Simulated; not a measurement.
# PdMn3N, HSE06: a self-consistent calculation at fixed positions

Program: an electronic-structure code (development build), plane waves with its own PAW datasets. The cell is strained, with displaced atoms. It was generated, and needn't be a real material.

## Input

Lengths are in Å, energies in eV and positions fractional. Keys for the starting density, mixing and convergence are left out.

```yaml
crystal:
  lattice:
    - [4.055509, 0.041352, -0.078941]
    - [0.041352, 4.042018, -0.033435]
    - [-0.078941, -0.033435, 4.128347]
  atoms:
    - { symbol: Pd, position: [0.999413, 0.980086, 0.011222], spin: 1.0 }
    - { symbol: Mn, position: [0.997311, 0.519539, 0.506218], spin: 4.5 }
    - { symbol: Mn, position: [0.474562, 0.009423, 0.490111], spin: 4.5 }
    - { symbol: Mn, position: [0.496052, 0.501738, 0.010595], spin: 4.5 }
    - { symbol: "N", position: [0.501761, 0.534341, 0.515718] }
kpoints:
  mp_grid: { grid: [3, 3, 3], shift: [0, 0, 0] }
magnetization:
  spin_polarized: true
scf:
  occupations: { method: fermi_dirac }
hamiltonian:
  pseudopotentials: { kind: paw }
  xc: hse06
basis:
  ecutwfc: 420
```

## Result

The hybrid ran on the mesh above. Its free energy and density were then corrected to a 5×5×4 mesh, by adding the change that a PBE run showed between the two meshes.

- Free energy: -19055.6641 eV per cell, -3811.1328 eV per atom (its zero depends on the PAW datasets)
- Valence electrons: 68
- k-points at the start of the run: 14
- Spin: collinear
- Total spin moment of the cell: about 3.9 μB

Electrons near each atom are the smooth valence density's integral over a sphere (radii in Å: Pd 1.40, Mn 1.40, N 1.02). The spheres may overlap, only waves up to 11 Å⁻¹ are summed, and the values aren't ionic charges. The spin moments are the program's own, from other spheres that don't overlap.

| Atom | Electrons | Spin moment, μB |
|---|---|---|
| Pd 1 | 17.39 | 0.05 |
| Mn 2 | 14.47 | 3.63 |
| Mn 3 | 14.50 | -3.54 |
| Mn 4 | 14.38 | 3.71 |
| N 5 | 5.08 | -0.06 |

Long-wave Fourier components of the smooth valence density, as its integral over the cell times exp(-iG·r), in electrons:

| h k l | d, Å | Re | Im |
|---|---|---|---|
| 0 0 1 | 4.126 | -1.90 | -1.70 |
| 1 0 0 | 4.053 | -1.73 | -1.92 |
| 0 1 0 | 4.041 | -1.87 | 3.54 |
| 1 0 -1 | 2.948 | 4.65 | 0.64 |
| 0 1 -1 | 2.910 | 4.42 | 1.65 |
| 1 1 0 | 2.890 | 4.48 | 0.88 |
| 0 1 1 | 2.864 | 4.22 | -1.30 |
| 1 0 1 | 2.837 | 4.17 | 1.71 |
| 1 -1 0 | 2.833 | 4.61 | -3.89 |
| 1 1 -1 | 2.412 | 33.1 | 2.69 |
| 1 -1 -1 | 2.353 | 32.4 | 2.52 |
| 1 1 1 | 2.325 | 32.2 | 1.07 |
| 1 -1 1 | 2.319 | 31.6 | 0.97 |
| 0 0 2 | 2.063 | 33.0 | -2.21 |

This state isn't known to be the ground state.
